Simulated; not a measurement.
# Cs2Cu4I6, PBE: a self-consistent calculation at fixed positions

Program: an electronic-structure code (development build), plane waves with its own PAW datasets. The cell is strained, with displaced atoms. It was generated, and needn't be a real material.

## Input

Lengths are in Å, energies in eV and positions fractional. Keys for the starting density, mixing and convergence are left out.

```yaml
crystal:
  lattice:
    - [5.072041, 6.35679, 0.023093]
    - [5.284127, -6.526618, 0.219743]
    - [-0.14037, 0.091024, -6.113697]
  atoms:
    - { symbol: Cs, position: [0.678749, 0.32349, 0.754572] }
    - { symbol: Cs, position: [0.309933, 0.669498, 0.247321] }
    - { symbol: Cu, position: [0.849482, 0.850399, 0.009398] }
    - { symbol: Cu, position: [0.140324, 0.143714, 0.50606] }
    - { symbol: Cu, position: [0.14195, 0.147588, 0.008758] }
    - { symbol: Cu, position: [0.853935, 0.853836, 0.498063] }
    - { symbol: I, position: [0.108717, 0.874675, 0.753777] }
    - { symbol: I, position: [0.87942, 0.11213, 0.255301] }
    - { symbol: I, position: [0.597318, 0.831788, 0.762529] }
    - { symbol: I, position: [0.405662, 0.163587, 0.238981] }
    - { symbol: I, position: [0.826567, 0.593867, 0.251303] }
    - { symbol: I, position: [0.158667, 0.40116, 0.734695] }
kpoints:
  mp_grid: { grid: [3, 3, 3], shift: [0.5, 0.0, 0.5] }
magnetization:
  spin_polarized: false
scf:
  occupations: { method: fermi_dirac }
  lower_state_search: "off"
hamiltonian:
  pseudopotentials: { kind: paw }
  xc: pbe
basis:
  ecutwfc: 420
```

## Result

- Free energy: -82926.7291 eV per cell, -6910.5608 eV per atom (its zero depends on the PAW datasets)
- Energy extrapolated to zero smearing: -82926.7291 eV per cell
- Valence electrons: 196
- k-points at the start of the run: 14
- Spin: not polarised

Electrons near each atom are the smooth valence density's integral over a sphere (radii in Å: Cs 1.40, Cu 1.40, I 1.40). The spheres may overlap, only waves up to 11 Å⁻¹ are summed, and the values aren't ionic charges.

| Atom | Electrons |
|---|---|
| Cs 1 | 6.67 |
| Cs 2 | 6.67 |
| Cu 3 | 18.57 |
| Cu 4 | 18.51 |
| Cu 5 | 18.48 |
| Cu 6 | 18.53 |
| I 7 | 15.19 |
| I 8 | 15.22 |
| I 9 | 15.18 |
| I 10 | 15.15 |
| I 11 | 15.17 |
| I 12 | 15.16 |

Long-wave Fourier components of the smooth valence density, as its integral over the cell times exp(-iG·r), in electrons:

| h k l | d, Å | Re | Im |
|---|---|---|---|
| 0 1 0 | 8.192 | 50.0 | 0.94 |
| 1 0 0 | 7.941 | 52.0 | 2.64 |
| 1 -1 0 | 6.437 | 70.2 | 0.98 |
| 0 0 1 | 6.107 | 0.77 | -1.62 |
| 1 1 0 | 5.172 | -28.9 | 0.63 |
| 0 1 -1 | 5.029 | 17.3 | 2.74 |
| 1 0 -1 | 4.881 | -19.7 | 0.17 |
| 1 0 1 | 4.801 | 13.3 | 1.42 |
| 0 1 1 | 4.773 | -14.5 | -0.21 |
| 1 -1 1 | 4.496 | -18.4 | -3.16 |
| 1 -1 -1 | 4.367 | 18.0 | 0.17 |
| 0 2 0 | 4.096 | -24.5 | -0.39 |
| 1 1 -1 | 4.039 | -2.64 | -0.45 |
| 1 -2 0 | 4.009 | 39.3 | -0.17 |

This state isn't known to be the ground state.
